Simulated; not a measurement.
# Cs2F5HGe, r2SCAN: a self-consistent calculation at fixed positions

Program: an electronic-structure code (development build), plane waves with its own PAW datasets. The cell is a crystal's, with a point defect. It was generated, and needn't be a real material.

## Input

Lengths are in Å, energies in eV and positions fractional. Keys for the starting density, mixing and convergence are left out.

```yaml
crystal:
  lattice:
    - [5.872002, -0.000545, 0.005831]
    - [-2.936473, 5.0921, -0.00155]
    - [0.004799, 0.001298, 4.837191]
  atoms:
    - { symbol: Cs, position: [0.335092, 0.661272, 0.691443] }
    - { symbol: Cs, position: [0.667488, 0.335108, 0.301787] }
    - { symbol: F, position: [0.146551, 0.863108, 0.220809] }
    - { symbol: F, position: [0.142828, 0.286272, 0.215258] }
    - { symbol: F, position: [0.708439, 0.859881, 0.214017] }
    - { symbol: F, position: [0.854165, 0.145319, 0.786695] }
    - { symbol: H, position: [0.29104, 0.150116, 0.79745] }
    - { symbol: F, position: [0.854056, 0.7103, 0.790613] }
    - { symbol: Ge, position: [0.996888, 0.993643, 0.998318] }
kpoints:
  mp_grid: { grid: [4, 4, 4], shift: [0.0, 0.5, 0.0] }
magnetization:
  spin_polarized: false
scf:
  occupations: { method: fermi_dirac }
hamiltonian:
  pseudopotentials: { kind: paw }
  xc: r2scan
total_charge: -2
basis:
  ecutwfc: 500
```

## Result

- Free energy: -19726.3847 eV per cell, -2191.8205 eV per atom (its zero depends on the PAW datasets)
- Energy extrapolated to zero smearing: -19726.3792 eV per cell
- Valence electrons: 70
- k-points at the start of the run: 32
- Spin: not polarised

Electrons near each atom are the smooth valence density's integral over a sphere (radii in Å: Cs 1.40, F 0.96, H 0.66, Ge 1.40). The spheres may overlap, only waves up to 11 Å⁻¹ are summed, and the values aren't ionic charges.

| Atom | Electrons |
|---|---|
| Cs 1 | 6.85 |
| Cs 2 | 6.86 |
| F 3 | 6.85 |
| F 4 | 6.83 |
| F 5 | 6.84 |
| F 6 | 6.83 |
| H 7 | 0.68 |
| F 8 | 6.86 |
| Ge 9 | 15.40 |

Long-wave Fourier components of the smooth valence density, as its integral over the cell times exp(-iG·r), in electrons:

| h k l | d, Å | Re | Im |
|---|---|---|---|
| 0 1 0 | 5.092 | 15.6 | 4.15 |
| 1 -1 0 | 5.087 | 15.7 | 4.15 |
| 1 0 0 | 5.087 | 19.8 | 5.59 |
| 0 0 1 | 4.837 | 15.2 | -5.21 |
| 1 0 1 | 3.509 | 8.98 | 2.87 |
| 1 -1 1 | 3.508 | 10.4 | -2.22 |
| 0 1 1 | 3.508 | 10.3 | -2.39 |
| 0 1 -1 | 3.506 | 16.8 | 4.43 |
| 1 -1 -1 | 3.503 | 16.9 | 3.34 |
| 1 0 -1 | 3.502 | 20.0 | 0.60 |
| 1 -2 0 | 2.939 | 1.72 | -0.68 |
| 1 1 0 | 2.939 | 10.5 | 2.02 |
| 2 -1 0 | 2.936 | 10.3 | 1.28 |
| 0 2 0 | 2.546 | -5.19 | 4.81 |

This state isn't known to be the ground state.
